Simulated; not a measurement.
# H5Yb, a composed functional: a self-consistent calculation at fixed positions

Program: an electronic-structure code (development build), plane waves with its own PAW datasets. The cell is a known structure type with other elements put in, then strained and with its atoms displaced. It was generated, and needn't be a real material.

## Input

Lengths are in Å, energies in eV and positions fractional. Keys for the starting density, mixing and convergence are left out.

```yaml
crystal:
  lattice:
    - [2.214168, 3.80432, 0.013531]
    - [-2.068989, 3.7205, 0.046759]
    - [-0.027452, 0.028759, 3.314476]
  atoms:
    - { symbol: H, position: [0.505733, 0.539409, 0.480996] }
    - { symbol: H, position: [0.521588, 0.988715, 0.436866] }
    - { symbol: H, position: [0.946104, 0.525936, 0.546892] }
    - { symbol: H, position: [0.334265, 0.382452, 0.033319] }
    - { symbol: H, position: [0.770482, 0.60063, 0.973014] }
    - { symbol: Yb, position: [0.974353, 0.04275, 0.032647] }
kpoints:
  mp_grid: { grid: [5, 5, 5], shift: [0.0, 0.0, 0.0] }
magnetization:
  spin_polarized: false
scf:
  occupations: { method: fermi_dirac }
  lower_state_search: standard
hamiltonian:
  pseudopotentials: { kind: paw }
  xc: { exchange: r2scan, correlation: pbe }
basis:
  ecutwfc: 500
```

## Result

- Free energy: -13879.7806 eV per cell, -2313.2968 eV per atom (its zero depends on the PAW datasets)
- Energy extrapolated to zero smearing: -13879.7163 eV per cell
- Valence electrons: 29
- k-points at the start of the run: 63
- Spin: not polarised

Electrons near each atom are the smooth valence density's integral over a sphere (radii in Å: H 0.66, Yb 1.40). The spheres may overlap, only waves up to 11 Å⁻¹ are summed, and the values aren't ionic charges.

| Atom | Electrons |
|---|---|
| H 1 | 0.52 |
| H 2 | 0.53 |
| H 3 | 0.51 |
| H 4 | 0.54 |
| H 5 | 0.57 |
| Yb 6 | 21.92 |

Long-wave Fourier components of the smooth valence density, as its integral over the cell times exp(-iG·r), in electrons:

| h k l | d, Å | Re | Im |
|---|---|---|---|
| 1 0 0 | 3.784 | 16.9 | 3.43 |
| 1 1 0 | 3.760 | 16.7 | -2.05 |
| 0 1 0 | 3.659 | 15.5 | -4.58 |
| 0 0 1 | 3.314 | 16.3 | -3.74 |
| 1 1 1 | 2.507 | 14.1 | -4.18 |
| 1 0 -1 | 2.500 | 14.2 | 4.55 |
| 1 0 1 | 2.486 | 14.7 | -0.24 |
| 0 1 1 | 2.484 | 12.4 | -7.24 |
| 1 1 -1 | 2.465 | 14.1 | 1.79 |
| 0 1 -1 | 2.429 | 14.0 | -0.82 |
| 2 1 0 | 2.201 | 13.4 | -0.07 |
| 1 -1 0 | 2.140 | 11.8 | 5.01 |
| 1 2 0 | 2.127 | 12.2 | -4.57 |
| 2 0 0 | 1.892 | 11.1 | 4.12 |

This state isn't known to be the ground state.
